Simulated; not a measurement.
# H2Y2C, a composed functional: a self-consistent calculation at fixed positions

Program: an electronic-structure code (development build), plane waves with its own PAW datasets. The cell matches entry 1531885 of the Crystallography Open Database, at 1.005 times its volume per atom.

## Input

Lengths are in Å, energies in eV and positions fractional. Keys for the starting density, mixing and convergence are left out.

```yaml
crystal:
  lattice:
    - [1.830716, 3.170891, 0.0]
    - [-1.830716, 3.170891, 0.0]
    - [0.0, 0.0, 6.006868]
  atoms:
    - { symbol: H, position: [0.3333, 0.3334, 0.607] }
    - { symbol: H, position: [0.6667, 0.6666, 0.393] }
    - { symbol: "Y", position: [0.3333, 0.3334, 0.2265] }
    - { symbol: "Y", position: [0.6667, 0.6666, 0.7735] }
    - { symbol: C, position: [0.0, 0.0, 0.0] }
kpoints:
  mp_grid: { grid: [4, 4, 2], shift: [0, 0, 0] }
magnetization:
  spin_polarized: false
scf:
  occupations: { method: fermi_dirac, width: 0.0128 }
hamiltonian:
  pseudopotentials: { kind: paw }
  xc: { preset: r2scan0, exx: 0.368 }
basis:
  ecutwfc: 500
```

## Result

The hybrid ran on the mesh above. Its free energy and density were then corrected to a 6×6×3 mesh, by adding the change that an r2SCAN run showed between the two meshes.

- Free energy: -8005.1966 eV per cell, -1601.0393 eV per atom (its zero depends on the PAW datasets)
- Valence electrons: 28
- k-points at the start of the run: 14
- Spin: not polarised

Electrons near each atom are the smooth valence density's integral over a sphere (radii in Å: H 0.66, Y 1.40, C 1.06). The spheres may overlap, only waves up to 11 Å⁻¹ are summed, and the values aren't ionic charges.

| Atom | Electrons |
|---|---|
| H 1 | 0.70 |
| H 2 | 0.70 |
| Y 3 | 8.87 |
| Y 4 | 8.87 |
| C 5 | 3.72 |

Long-wave Fourier components of the smooth valence density, as its integral over the cell times exp(-iG·r), in electrons:

| h k l | d, Å | Re | Im |
|---|---|---|---|
| 0 0 1 | 6.007 | 4.94 | 0.00 |
| 0 1 0 | 3.171 | -3.73 | 0.00 |
| 1 0 0 | 3.171 | -3.73 | 0.00 |
| 1 1 0 | 3.171 | -3.73 | 0.00 |
| 0 0 2 | 3.003 | -7.16 | 0.00 |
| 0 1 1 | 2.804 | -5.22 | 0.00 |
| 0 1 -1 | 2.804 | 9.75 | 0.00 |
| 1 0 1 | 2.804 | -5.22 | 0.00 |
| 1 0 -1 | 2.804 | 9.74 | 0.00 |
| 1 1 1 | 2.804 | 9.74 | 0.00 |
| 1 1 -1 | 2.804 | -5.22 | 0.00 |
| 0 1 2 | 2.180 | 1.83 | 0.00 |
| 0 1 -2 | 2.180 | 7.09 | 0.00 |
| 1 0 2 | 2.180 | 1.82 | 0.00 |

This state isn't known to be the ground state.
